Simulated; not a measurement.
# Sm2Si2Au2, PBE +U: a self-consistent calculation at fixed positions

Program: an electronic-structure code (development build), plane waves with its own PAW datasets. The cell is a known structure type with other elements put in, at an estimated volume. It was generated, and needn't be a real material.

## Input

Lengths are in Å, energies in eV and positions fractional. Keys for the starting density, mixing and convergence are left out.

```yaml
crystal:
  lattice:
    - [2.21878098, 3.8430402, 0.0]
    - [-2.21878098, 3.8430402, 0.0]
    - [0.0, 0.0, 7.43684108]
  atoms:
    - { symbol: Sm, position: [0.0, 0.0, 0.0], spin: 5.0 }
    - { symbol: Sm, position: [0.0, 0.0, 0.5], spin: 5.0 }
    - { symbol: Si, position: [0.3333, 0.3334, 0.295] }
    - { symbol: Si, position: [0.3334, 0.3333, 0.705] }
    - { symbol: Au, position: [0.6667, 0.6666, 0.222] }
    - { symbol: Au, position: [0.6666, 0.6667, 0.778] }
kpoints:
  mp_grid: { grid: [5, 5, 3], shift: [0.0, 0.0, 0.0] }
magnetization:
  spin_polarized: true
scf:
  occupations: { method: fermi_dirac }
hamiltonian:
  pseudopotentials: { kind: paw }
  xc: pbe
  hubbard:
    projectors: all-electron-ortho-atomic
    sites: [{ species: Sm, l: f, u_eff: 3.53 }]
basis:
  ecutwfc: 420
```

## Result

- Free energy: -44062.0256 eV per cell, -7343.6709 eV per atom (its zero depends on the PAW datasets)
- Energy extrapolated to zero smearing: -44061.9275 eV per cell
- Valence electrons: 78
- k-points at the start of the run: 38 (the crystal's symmetry wasn't imposed)
- Spin: collinear
- Total spin moment of the cell: about 11.6 μB

Electrons near each atom are the smooth valence density's integral over a sphere (radii in Å: Sm 1.40, Si 1.40, Au 1.40). The spheres may overlap, only waves up to 11 Å⁻¹ are summed, and the values aren't ionic charges. The spin moments are the program's own, from other spheres that don't overlap.

| Atom | Electrons | Spin moment, μB |
|---|---|---|
| Sm 1 | 13.78 | 5.58 |
| Sm 2 | 13.84 | 5.56 |
| Si 3 | 3.33 | -0.01 |
| Si 4 | 3.33 | -0.01 |
| Au 5 | 17.98 | -0.01 |
| Au 6 | 17.98 | -0.01 |

Long-wave Fourier components of the smooth valence density, as the integral over the cell of the density times exp(-iG·r), in electrons:

| h k l | d, Å | Re | Im |
|---|---|---|---|
| 0 0 1 | 7.437 | 4.25 | 0.00 |
| 1 0 0 | 3.843 | 5.52 | 21.1 |
| 0 1 0 | 3.843 | 5.52 | 21.1 |
| 1 1 0 | 3.843 | 5.53 | -21.1 |
| 0 0 2 | 3.718 | -7.82 | 0.00 |
| 1 0 1 | 3.414 | -1.84 | 4.69 |
| 1 0 -1 | 3.414 | -1.84 | 4.70 |
| 0 1 1 | 3.414 | -1.85 | 4.70 |
| 0 1 -1 | 3.414 | -1.84 | 4.69 |
| 1 1 1 | 3.414 | -1.85 | -4.69 |
| 1 1 -1 | 3.414 | -1.85 | -4.69 |
| 0 1 2 | 2.672 | 25.9 | -15.9 |
| 0 1 -2 | 2.672 | 25.9 | -15.9 |
| 1 0 2 | 2.672 | 25.9 | -15.9 |

This state isn't known to be the ground state. An open f shell has many self-consistent states, and a run often ends in a higher one.
